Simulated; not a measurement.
# Cl2OCr4, PBE +U: a self-consistent calculation at fixed positions

Program: an electronic-structure code (development build), plane waves with its own PAW datasets. The cell is a known structure type with other elements put in, at an estimated volume. It was generated, and needn't be a real material.

## Input

Lengths are in Å, energies in eV and positions fractional. Keys for the starting density, mixing and convergence are left out.

```yaml
crystal:
  lattice:
    - [0.0, 4.17745589, 0.0]
    - [4.17745589, 0.0, 0.0]
    - [2.08872795, 2.08872795, -6.61839717]
  atoms:
    - { symbol: Cl, position: [0.35614, 0.35614, 0.28772] }
    - { symbol: Cl, position: [0.64386, 0.64386, 0.71228] }
    - { symbol: O, position: [0.0, 0.0, 0.0] }
    - { symbol: Cr, position: [0.15489, 0.15489, 0.69022], spin: 3.0 }
    - { symbol: Cr, position: [0.84511, 0.84511, 0.30978], spin: -3.0 }
    - { symbol: Cr, position: [0.5, 0.0, 0.0], spin: 3.0 }
    - { symbol: Cr, position: [0.0, 0.5, 0.0], spin: -3.0 }
kpoints:
  mp_grid: { grid: [5, 5, 3], shift: [0.5, 0.5, 0.0] }
magnetization:
  spin_polarized: true
scf:
  occupations: { method: fermi_dirac }
hamiltonian:
  pseudopotentials: { kind: paw }
  xc: pbe
  hubbard:
    projectors: all-electron-ortho-atomic
    sites: [{ species: Cr, l: d, u_eff: 4.54 }]
basis:
  ecutwfc: 420
```

## Result

- Free energy: -16229.8837 eV per cell, -2318.5548 eV per atom (its zero depends on the PAW datasets)
- Energy extrapolated to zero smearing: -16229.8747 eV per cell
- Valence electrons: 76
- k-points at the start of the run: 38
- Spin: collinear
- Total spin moment of the cell: about 0.0 μB

Electrons near each atom are the smooth valence density's integral over a sphere (radii in Å: Cl 1.28, O 0.95, Cr 1.40). The spheres may overlap, only waves up to 11 Å⁻¹ are summed, and the values aren't ionic charges. The spin moments are the program's own, from other spheres that don't overlap.

| Atom | Electrons | Spin moment, μB |
|---|---|---|
| Cl 1 | 6.26 | -0.06 |
| Cl 2 | 6.26 | 0.06 |
| O 3 | 5.82 | 0.00 |
| Cr 4 | 13.10 | 3.55 |
| Cr 5 | 13.10 | -3.55 |
| Cr 6 | 13.33 | 3.52 |
| Cr 7 | 13.33 | -3.52 |

Long-wave Fourier components of the smooth valence density, as its integral over the cell times exp(-iG·r), in electrons:

| h k l | d, Å | Re | Im |
|---|---|---|---|
| 0 0 1 | 6.618 | 18.9 | 0.00 |
| 0 1 0 | 3.984 | 11.6 | 0.02 |
| 0 1 1 | 3.984 | 11.6 | -0.02 |
| 1 0 0 | 3.984 | 11.6 | -0.02 |
| 1 0 1 | 3.984 | 11.6 | 0.02 |
| 0 0 2 | 3.309 | 3.03 | 0.00 |
| 0 1 2 | 3.034 | -7.69 | -0.03 |
| 1 0 2 | 3.034 | -7.69 | 0.03 |
| 0 1 -1 | 3.034 | -7.69 | 0.03 |
| 1 0 -1 | 3.034 | -7.69 | -0.03 |
| 1 1 1 | 2.954 | 11.3 | 0.00 |
| 1 -1 0 | 2.954 | 11.3 | 0.00 |
| 1 1 0 | 2.697 | -21.4 | 0.00 |
| 1 1 2 | 2.697 | -21.4 | 0.00 |

This state isn't known to be the ground state.
